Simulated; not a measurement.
# H8N4Br4F, RPBE: a self-consistent calculation at fixed positions

Program: an electronic-structure code (development build), plane waves with its own PAW datasets. The cell is a crystal's, with a point defect. It was generated, and needn't be a real material.

## Input

Lengths are in Å, energies in eV and positions fractional. Keys for the starting density, mixing and convergence are left out.

```yaml
crystal:
  lattice:
    - [-5.003506, -0.09995, 4.297771]
    - [5.103716, -0.057072, 4.409021]
    - [0.075155, 5.772523, 4.251559]
  atoms:
    - { symbol: H, position: [0.330656, 0.408785, 0.885659] }
    - { symbol: H, position: [0.299383, 0.217851, 0.112907] }
    - { symbol: H, position: [0.591623, 0.667641, 0.112815] }
    - { symbol: H, position: [0.783986, 0.704054, 0.884036] }
    - { symbol: H, position: [0.415734, 0.83979, 0.614083] }
    - { symbol: H, position: [0.451325, 0.030801, 0.385528] }
    - { symbol: H, position: [0.163747, 0.583475, 0.385458] }
    - { symbol: H, position: [0.970419, 0.548567, 0.614339] }
    - { symbol: "N", position: [0.237934, 0.236207, 0.997737] }
    - { symbol: "N", position: [0.763252, 0.765121, 0.999834] }
    - { symbol: "N", position: [0.516077, 0.014654, 0.499023] }
    - { symbol: "N", position: [0.988767, 0.489229, 0.497995] }
    - { symbol: Br, position: [0.854156, 0.848408, 0.287447] }
    - { symbol: Br, position: [0.144634, 0.144596, 0.708658] }
    - { symbol: Br, position: [0.89348, 0.396904, 0.212215] }
    - { symbol: Br, position: [0.60577, 0.103388, 0.787873] }
    - { symbol: F, position: [0.362134, 0.632731, 0.495462] }
kpoints:
  mp_grid: { grid: [3, 3, 3], shift: [0.0, 0.0, 0.5] }
magnetization:
  spin_polarized: false
scf:
  occupations: { method: methfessel_paxton, width: 0.0188 }
  lower_state_search: "off"
hamiltonian:
  pseudopotentials: { kind: paw }
  xc: rpbe
total_charge: 1
basis:
  ecutwfc: 420
```

## Result

- Free energy: -13627.2866 eV per cell, -801.6051 eV per atom (its zero depends on the PAW datasets)
- Energy extrapolated to zero smearing: -13627.2867 eV per cell
- Valence electrons: 62
- k-points at the start of the run: 14
- Spin: not polarised

Electrons near each atom are the smooth valence density's integral over a sphere (radii in Å: H 0.66, N 1.02, Br 1.40, F 0.96). The spheres may overlap, only waves up to 11 Å⁻¹ are summed, and the values aren't ionic charges.

| Atom | Electrons |
|---|---|
| H 1 | 0.93 |
| H 2 | 0.96 |
| H 3 | 0.94 |
| H 4 | 0.93 |
| H 5 | 0.88 |
| H 6 | 0.94 |
| H 7 | 0.91 |
| H 8 | 0.93 |
| N 9 | 4.91 |
| N 10 | 4.91 |
| N 11 | 4.87 |
| N 12 | 4.88 |
| Br 13 | 5.67 |
| Br 14 | 5.67 |
| Br 15 | 5.72 |
| Br 16 | 5.71 |
| F 17 | 6.54 |

Long-wave Fourier components of the smooth valence density, as its integral over the cell times exp(-iG·r), in electrons:

| h k l | d, Å | Re | Im |
|---|---|---|---|
| 0 0 1 | 5.848 | -6.77 | -0.24 |
| 0 1 0 | 5.847 | 1.48 | -0.84 |
| 1 0 0 | 5.776 | 1.67 | 1.00 |
| 0 1 1 | 5.741 | 11.0 | 1.63 |
| 1 0 1 | 5.618 | 10.2 | -0.73 |
| 1 -1 0 | 5.053 | -0.89 | 6.30 |
| 1 1 1 | 4.351 | -6.49 | -0.21 |
| 1 -1 -1 | 3.841 | 16.2 | -6.23 |
| 1 -1 1 | 3.806 | 16.0 | -5.90 |
| 1 1 0 | 3.552 | -15.1 | 0.39 |
| 1 1 2 | 3.433 | -14.2 | 0.43 |
| 0 1 -1 | 3.397 | -1.73 | -10.1 |
| 1 0 -1 | 3.395 | -1.68 | 9.85 |
| 0 1 2 | 3.335 | -9.20 | 9.07 |

This state isn't known to be the ground state.
